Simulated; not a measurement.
# Ti2Cl6, r2SCAN +U: a self-consistent calculation at fixed positions

Program: an electronic-structure code (development build), plane waves with its own PAW datasets. The cell is a known structure type with other elements put in, then strained and with its atoms displaced. It was generated, and needn't be a real material.

## Input

Lengths are in Å, energies in eV and positions fractional. Keys for the starting density, mixing and convergence are left out.

```yaml
crystal:
  lattice:
    - [3.39623, 5.968091, 0.111867]
    - [-3.561176, 6.063323, -0.241761]
    - [0.200688, -0.04256, 4.037855]
  atoms:
    - { symbol: Ti, position: [0.34514, 0.311042, 0.268715], spin: 1.0 }
    - { symbol: Ti, position: [0.66418, 0.659609, 0.671066], spin: 1.0 }
    - { symbol: Cl, position: [0.409163, 0.871721, 0.208405], spin: 0.0 }
    - { symbol: Cl, position: [0.121922, 0.270494, 0.743206], spin: 0.0 }
    - { symbol: Cl, position: [0.693429, 0.427017, 0.305994], spin: 0.0 }
    - { symbol: Cl, position: [0.624305, 0.085844, 0.793216], spin: 0.0 }
    - { symbol: Cl, position: [0.917931, 0.702973, 0.273168], spin: 0.0 }
    - { symbol: Cl, position: [0.273392, 0.613651, 0.717826], spin: 0.0 }
kpoints:
  mp_grid: { grid: [3, 3, 5], shift: [0.5, 0.0, 0.0] }
magnetization:
  spin_polarized: true
scf:
  occupations: { method: fermi_dirac }
hamiltonian:
  pseudopotentials: { kind: paw }
  xc: r2scan
  hubbard:
    projectors: all-electron-ortho-atomic
    sites: [{ species: Ti, l: d, u_eff: 2.66 }]
basis:
  ecutwfc: 500
```

## Result

- Free energy: -11517.9133 eV per cell, -1439.7392 eV per atom (its zero depends on the PAW datasets)
- Energy extrapolated to zero smearing: -11517.9132 eV per cell
- Valence electrons: 66
- k-points at the start of the run: 23
- Spin: collinear
- Total spin moment of the cell: about 2.0 μB

Electrons near each atom are the smooth valence density's integral over a sphere (radii in Å: Ti 1.40, Cl 1.28). The spheres may overlap, only waves up to 11 Å⁻¹ are summed, and the values aren't ionic charges. The spin moments are the program's own, from other spheres that don't overlap.

| Atom | Electrons | Spin moment, μB |
|---|---|---|
| Ti 1 | 10.33 | 0.94 |
| Ti 2 | 10.82 | 0.78 |
| Cl 3 | 6.28 | -0.03 |
| Cl 4 | 6.26 | -0.03 |
| Cl 5 | 6.45 | -0.03 |
| Cl 6 | 6.26 | -0.03 |
| Cl 7 | 6.27 | -0.03 |
| Cl 8 | 6.26 | -0.04 |

Long-wave Fourier components of the smooth valence density, as the integral over the cell of the density times exp(-iG·r), in electrons:

| h k l | d, Å | Re | Im |
|---|---|---|---|
| 0 1 0 | 6.072 | -12.3 | 1.52 |
| 1 1 0 | 6.013 | -12.8 | -0.55 |
| 1 0 0 | 5.938 | -13.4 | -0.24 |
| 0 0 1 | 4.022 | -6.21 | -0.67 |
| 0 1 -1 | 3.514 | 10.6 | -3.43 |
| 1 2 0 | 3.510 | 7.01 | 4.16 |
| 1 -1 0 | 3.465 | 8.25 | -1.25 |
| 1 0 1 | 3.454 | -3.90 | -1.51 |
| 2 1 0 | 3.432 | 7.70 | 2.51 |
| 1 1 -1 | 3.373 | -4.19 | 1.71 |
| 1 1 1 | 3.314 | 5.38 | 3.85 |
| 1 0 -1 | 3.218 | 5.35 | -4.24 |
| 0 1 1 | 3.212 | 1.61 | -1.55 |
| 0 2 0 | 3.036 | -10.3 | -2.97 |

This state isn't known to be the ground state.
